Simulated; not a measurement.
# Hf8Zn16, PBE: a self-consistent calculation at fixed positions

Program: an electronic-structure code (development build), plane waves with its own PAW datasets. The cell is disordered. It was generated, and needn't be a real material.

## Input

Lengths are in Å, energies in eV and positions fractional. Keys for the starting density, mixing and convergence are left out.

```yaml
crystal:
  lattice:
    - [8.32733, 0.851993, 0.892034]
    - [-0.404685, 7.056049, 0.799892]
    - [1.191208, 0.565635, 7.3677]
  atoms:
    - { symbol: Hf, position: [0.602583, 0.457352, 0.490548] }
    - { symbol: Hf, position: [0.341216, 0.743845, 0.041756] }
    - { symbol: Hf, position: [0.265315, 0.047204, 0.273952] }
    - { symbol: Hf, position: [0.676472, 0.053518, 0.597971] }
    - { symbol: Hf, position: [0.697957, 0.152901, 0.057944] }
    - { symbol: Hf, position: [0.004308, 0.236133, 0.535199] }
    - { symbol: Hf, position: [0.128242, 0.192748, 0.877146] }
    - { symbol: Hf, position: [0.808426, 0.800046, 0.881202] }
    - { symbol: Zn, position: [0.703002, 0.813184, 0.287958] }
    - { symbol: Zn, position: [0.113842, 0.882361, 0.666362] }
    - { symbol: Zn, position: [0.320353, 0.533895, 0.736324] }
    - { symbol: Zn, position: [0.442348, 0.133418, 0.905092] }
    - { symbol: Zn, position: [0.027902, 0.843957, 0.063367] }
    - { symbol: Zn, position: [0.055404, 0.555496, 0.940297] }
    - { symbol: Zn, position: [0.081003, 0.67601, 0.347904] }
    - { symbol: Zn, position: [0.391274, 0.73815, 0.438308] }
    - { symbol: Zn, position: [0.589302, 0.575781, 0.814877] }
    - { symbol: Zn, position: [0.812389, 0.695312, 0.550761] }
    - { symbol: Zn, position: [0.382355, 0.908453, 0.686223] }
    - { symbol: Zn, position: [0.939985, 0.985602, 0.330838] }
    - { symbol: Zn, position: [0.599091, 0.559548, 0.134217] }
    - { symbol: Zn, position: [0.862875, 0.442479, 0.803237] }
    - { symbol: Zn, position: [0.285616, 0.381685, 0.054391] }
    - { symbol: Zn, position: [0.907404, 0.46135, 0.256747] }
kpoints:
  mp_grid: { grid: [3, 3, 3], shift: [0.5, 0.5, 0.0] }
magnetization:
  spin_polarized: false
scf:
  occupations: { method: fermi_dirac }
  lower_state_search: "off"
hamiltonian:
  pseudopotentials: { kind: paw }
  xc: pbe
basis:
  ecutwfc: 420
```

## Result

- Free energy: -178866.2285 eV per cell, -7452.7595 eV per atom (its zero depends on the PAW datasets)
- Energy extrapolated to zero smearing: -178865.9486 eV per cell
- Valence electrons: 400
- k-points at the start of the run: 14
- Spin: not polarised

Electrons near each atom are the smooth valence density's integral over a sphere (radii in Å: Hf 1.40, Zn 1.40). The spheres may overlap, only waves up to 11 Å⁻¹ are summed, and the values aren't ionic charges.

| Atom | Electrons |
|---|---|
| Hf 1 | 24.13 |
| Hf 2 | 24.14 |
| Hf 3 | 24.05 |
| Hf 4 | 24.10 |
| Hf 5 | 23.81 |
| Hf 6 | 24.04 |
| Hf 7 | 23.98 |
| Hf 8 | 24.21 |
| Zn 9 | 11.61 |
| Zn 10 | 11.51 |
| Zn 11 | 11.70 |
| Zn 12 | 11.64 |
| Zn 13 | 11.79 |
| Zn 14 | 11.83 |
| Zn 15 | 11.51 |
| Zn 16 | 11.60 |
| Zn 17 | 11.76 |
| Zn 18 | 11.83 |
| Zn 19 | 11.61 |
| Zn 20 | 11.74 |
| Zn 21 | 11.58 |
| Zn 22 | 11.69 |
| Zn 23 | 11.67 |
| Zn 24 | 11.42 |

Long-wave Fourier components of the smooth valence density, as its integral over the cell times exp(-iG·r), in electrons:

| h k l | d, Å | Re | Im |
|---|---|---|---|
| 1 0 0 | 8.107 | 11.0 | 13.4 |
| 0 0 1 | 7.106 | 18.9 | 16.4 |
| 0 1 0 | 7.001 | 19.0 | 18.1 |
| 1 0 1 | 6.219 | -13.3 | -26.2 |
| 0 1 1 | 5.467 | 7.70 | 1.70 |
| 1 1 0 | 5.322 | 11.7 | -28.2 |
| 1 -1 0 | 5.275 | 12.5 | 3.07 |
| 1 1 1 | 5.051 | -24.6 | 12.5 |
| 1 0 -1 | 4.757 | 8.38 | -27.7 |
| 0 1 -1 | 4.614 | -13.0 | 14.0 |
| 1 -1 1 | 4.330 | -23.9 | 8.22 |
| 1 -1 -1 | 4.147 | 17.5 | -9.45 |
| 2 0 0 | 4.053 | -26.9 | -15.0 |
| 2 0 1 | 4.005 | -26.8 | 23.5 |

This state isn't known to be the ground state.
